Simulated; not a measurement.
# BiLi, a composed functional: a self-consistent calculation at fixed positions

Program: an electronic-structure code (development build), plane waves with its own PAW datasets. The cell is a known structure type with other elements put in, then strained and with its atoms displaced. It was generated, and needn't be a real material.

## Input

Lengths are in Å, energies in eV and positions fractional. Keys for the starting density, mixing and convergence are left out.

```yaml
crystal:
  lattice:
    - [-0.010575, 2.869177, 2.911918]
    - [2.901065, 0.019418, 2.881924]
    - [2.953139, 2.891257, -0.032656]
  atoms:
    - { symbol: Bi, position: [0.011037, 0.036172, 0.861747] }
    - { symbol: Li, position: [0.531384, 0.49467, 0.441616] }
kpoints:
  mp_grid: { grid: [3, 4, 3], shift: [0, 0, 0] }
magnetization:
  spin_polarized: false
scf:
  occupations: { method: fermi_dirac, width: 0.1404 }
hamiltonian:
  pseudopotentials: { kind: paw }
  xc:
    exchange: pbe
    correlation: pbe
    exx: { coeff: 0.372, omega: 0.197 }
basis:
  ecutwfc: 420
```

## Result

The hybrid ran on the mesh above. Its free energy and density were then corrected to a 5×5×5 mesh, by adding the change that a PBE run showed between the two meshes.

- Free energy: -12606.8847 eV per cell, -6303.4423 eV per atom (its zero depends on the PAW datasets)
- Valence electrons: 18
- k-points at the start of the run: 19
- Spin: not polarised

Electrons near each atom are the smooth valence density's integral over a sphere (radii in Å: Bi 1.40, Li 1.40). The spheres may overlap, only waves up to 11 Å⁻¹ are summed, and the values aren't ionic charges.

| Atom | Electrons |
|---|---|
| Bi 1 | 12.77 |
| Li 2 | 2.77 |

Long-wave Fourier components of the smooth valence density, as its integral over the cell times exp(-iG·r), in electrons:

| h k l | d, Å | Re | Im |
|---|---|---|---|
| 0 0 1 | 3.395 | 3.90 | 6.10 |
| 1 0 0 | 3.361 | 6.87 | -0.22 |
| 1 1 1 | 3.345 | 5.47 | 4.37 |
| 0 1 0 | 3.316 | 6.52 | -2.03 |
| 0 1 1 | 2.932 | 7.78 | 5.26 |
| 1 1 0 | 2.913 | 9.01 | -2.50 |
| 1 0 1 | 2.870 | 6.88 | 5.58 |
| 1 0 -1 | 2.089 | 4.10 | -4.65 |
| 1 1 2 | 2.066 | 1.87 | 5.44 |
| 0 1 -1 | 2.045 | 3.50 | -4.54 |
| 1 2 1 | 2.045 | 5.79 | 1.91 |
| 2 1 1 | 2.044 | 5.51 | 2.21 |
| 1 -1 0 | 2.037 | 5.92 | 0.37 |
| 0 1 2 | 1.781 | -0.81 | 2.50 |

This state isn't known to be the ground state.
